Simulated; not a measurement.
# O2, PBE: a self-consistent calculation at fixed positions

Program: an electronic-structure code (development build), plane waves with its own PAW datasets. The cell is a crystal's, with a point defect. It was generated, and needn't be a real material.

## Input

Lengths are in Å, energies in eV and positions fractional. Keys for the starting density, mixing and convergence are left out.

```yaml
crystal:
  lattice:
    - [0.000899, 2.624267, 2.625524]
    - [2.623128, 0.001033, 2.62539]
    - [2.623081, 2.624086, 0.00108]
  atoms:
    - { symbol: O, position: [0.203682, 0.285357, 0.281427] }
    - { symbol: O, position: [0.704655, 0.791195, 0.7954] }
kpoints:
  mp_grid: { grid: [6, 6, 6], shift: [0.0, 0.0, 0.0] }
magnetization:
  spin_polarized: false
scf:
  occupations: { method: fermi_dirac }
  lower_state_search: "off"
hamiltonian:
  pseudopotentials: { kind: paw }
  xc: pbe
basis:
  ecutwfc: 420
```

## Result

- Free energy: -1123.4528 eV per cell, -561.7264 eV per atom (its zero depends on the PAW datasets)
- Energy extrapolated to zero smearing: -1123.3881 eV per cell
- Valence electrons: 12
- k-points at the start of the run: 112
- Spin: not polarised

Electrons near each atom are the smooth valence density's integral over a sphere (radii in Å: O 0.95). The spheres may overlap, only waves up to 11 Å⁻¹ are summed, and the values aren't ionic charges.

| Atom | Electrons |
|---|---|
| O 1 | 4.96 |
| O 2 | 4.96 |

Long-wave Fourier components of the smooth valence density, as its integral over the cell times exp(-iG·r), in electrons:

| h k l | d, Å | Re | Im |
|---|---|---|---|
| 1 1 1 | 3.031 | -0.54 | 0.10 |
| 1 0 0 | 3.029 | 0.02 | 0.01 |
| 0 1 0 | 3.029 | 0.15 | -0.04 |
| 0 0 1 | 3.029 | 0.36 | -0.09 |
| 1 1 0 | 2.625 | -7.46 | -0.35 |
| 1 0 1 | 2.624 | -7.46 | -0.35 |
| 0 1 1 | 2.623 | -6.61 | 3.45 |
| 2 1 1 | 1.856 | 4.98 | 0.47 |
| 1 2 1 | 1.856 | 4.53 | -2.10 |
| 0 1 -1 | 1.855 | 5.01 | 0.00 |
| 1 1 2 | 1.855 | 4.52 | -2.10 |
| 1 0 -1 | 1.855 | 4.32 | 2.53 |
| 1 -1 0 | 1.855 | 4.33 | 2.53 |
| 2 2 1 | 1.583 | 0.33 | -0.05 |

This state isn't known to be the ground state.
